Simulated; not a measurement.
# Au6In2Sr2Bi4O12, r2SCAN: a self-consistent calculation at fixed positions

Program: an electronic-structure code (development build), plane waves with its own PAW datasets. The cell is a stack of two films. It was generated, and needn't be a real material.

## Input

Lengths are in Å, energies in eV and positions fractional. Keys for the starting density, mixing and convergence are left out.

```yaml
crystal:
  lattice:
    - [5.843198, -0.044771, -0.093047]
    - [-0.039595, 5.136474, 0.028823]
    - [-0.25744, 0.090171, 15.779871]
  atoms:
    - { symbol: Au, position: [0.524147, 0.817197, 0.211935] }
    - { symbol: Au, position: [0.023943, 0.312726, 0.10323] }
    - { symbol: In, position: [0.525024, 0.319248, 0.105287] }
    - { symbol: In, position: [0.02569, 0.809299, 0.211542] }
    - { symbol: Au, position: [0.783281, 0.314637, 0.264572] }
    - { symbol: Au, position: [0.277625, 0.315797, 0.263607] }
    - { symbol: Au, position: [0.275233, 0.813587, 0.053757] }
    - { symbol: Au, position: [0.778959, 0.812699, 0.052602] }
    - { symbol: Sr, position: [0.782808, 0.099629, 0.608026] }
    - { symbol: Sr, position: [0.280268, 0.111666, 0.924595] }
    - { symbol: Bi, position: [0.783679, 0.602404, 0.399948] }
    - { symbol: Bi, position: [0.281086, 0.610438, 0.714442] }
    - { symbol: Bi, position: [0.275534, 0.602779, 0.505033] }
    - { symbol: Bi, position: [0.778492, 0.607626, 0.822195] }
    - { symbol: O, position: [0.969666, 0.377332, 0.492193] }
    - { symbol: O, position: [0.476279, 0.375374, 0.805642] }
    - { symbol: O, position: [0.410629, 0.379024, 0.607996] }
    - { symbol: O, position: [0.911819, 0.379648, 0.924089] }
    - { symbol: O, position: [0.467377, 0.383114, 0.414898] }
    - { symbol: O, position: [0.961286, 0.387331, 0.725572] }
    - { symbol: O, position: [0.158991, 0.825611, 0.609063] }
    - { symbol: O, position: [0.660983, 0.826012, 0.922945] }
    - { symbol: O, position: [0.098723, 0.827464, 0.413095] }
    - { symbol: O, position: [0.595063, 0.829191, 0.726026] }
    - { symbol: O, position: [0.595478, 0.824606, 0.49256] }
    - { symbol: O, position: [0.095133, 0.826669, 0.805905] }
kpoints:
  mp_grid: { grid: [3, 4, 2], shift: [0.5, 0.0, 0.0] }
magnetization:
  spin_polarized: false
scf:
  occupations: { method: fermi_dirac, width: 0.0156 }
  lower_state_search: "off"
hamiltonian:
  pseudopotentials: { kind: paw }
  xc: r2scan
basis:
  ecutwfc: 500
```

## Result

- Free energy: -153771.3366 eV per cell, -5914.2822 eV per atom (its zero depends on the PAW datasets)
- Energy extrapolated to zero smearing: -153771.3317 eV per cell
- Valence electrons: 292
- k-points at the start of the run: 14
- Spin: not polarised

Electrons near each atom are the smooth valence density's integral over a sphere (radii in Å: Au 1.40, In 1.40, Sr 1.40, Bi 1.40, O 0.95). The spheres may overlap, only waves up to 11 Å⁻¹ are summed, and the values aren't ionic charges.

| Atom | Electrons |
|---|---|
| Au 1 | 17.80 |
| Au 2 | 17.77 |
| In 3 | 11.39 |
| In 4 | 11.35 |
| Au 5 | 17.88 |
| Au 6 | 17.70 |
| Au 7 | 17.90 |
| Au 8 | 17.78 |
| Sr 9 | 7.99 |
| Sr 10 | 8.11 |
| Bi 11 | 12.92 |
| Bi 12 | 12.90 |
| Bi 13 | 12.98 |
| Bi 14 | 12.94 |
| O 15 | 5.67 |
| O 16 | 5.64 |
| O 17 | 5.62 |
| O 18 | 5.53 |
| O 19 | 5.59 |
| O 20 | 5.61 |
| O 21 | 5.66 |
| O 22 | 5.61 |
| O 23 | 5.61 |
| O 24 | 5.64 |
| O 25 | 5.61 |
| O 26 | 5.64 |

Long-wave Fourier components of the smooth valence density, as its integral over the cell times exp(-iG·r), in electrons:

| h k l | d, Å | Re | Im |
|---|---|---|---|
| 0 0 1 | 15.773 | 23.5 | -39.8 |
| 0 0 2 | 7.886 | -15.2 | -28.7 |
| 1 0 0 | 5.840 | 1.48 | 0.09 |
| 1 0 -1 | 5.535 | -0.35 | 7.38 |
| 1 0 1 | 5.421 | 10.1 | 7.49 |
| 0 0 3 | 5.258 | -18.4 | -15.6 |
| 0 1 0 | 5.136 | -33.9 | 26.1 |
| 0 1 1 | 4.899 | 5.72 | -0.42 |
| 0 1 -1 | 4.868 | 41.4 | 7.18 |
| 1 0 -2 | 4.767 | 25.4 | -5.24 |
| 1 0 2 | 4.623 | -12.5 | -2.76 |
| 0 1 2 | 4.325 | 15.2 | 0.53 |
| 0 1 -2 | 4.282 | 12.9 | 34.7 |
| 1 0 -3 | 3.971 | 0.45 | 6.47 |

This state isn't known to be the ground state.
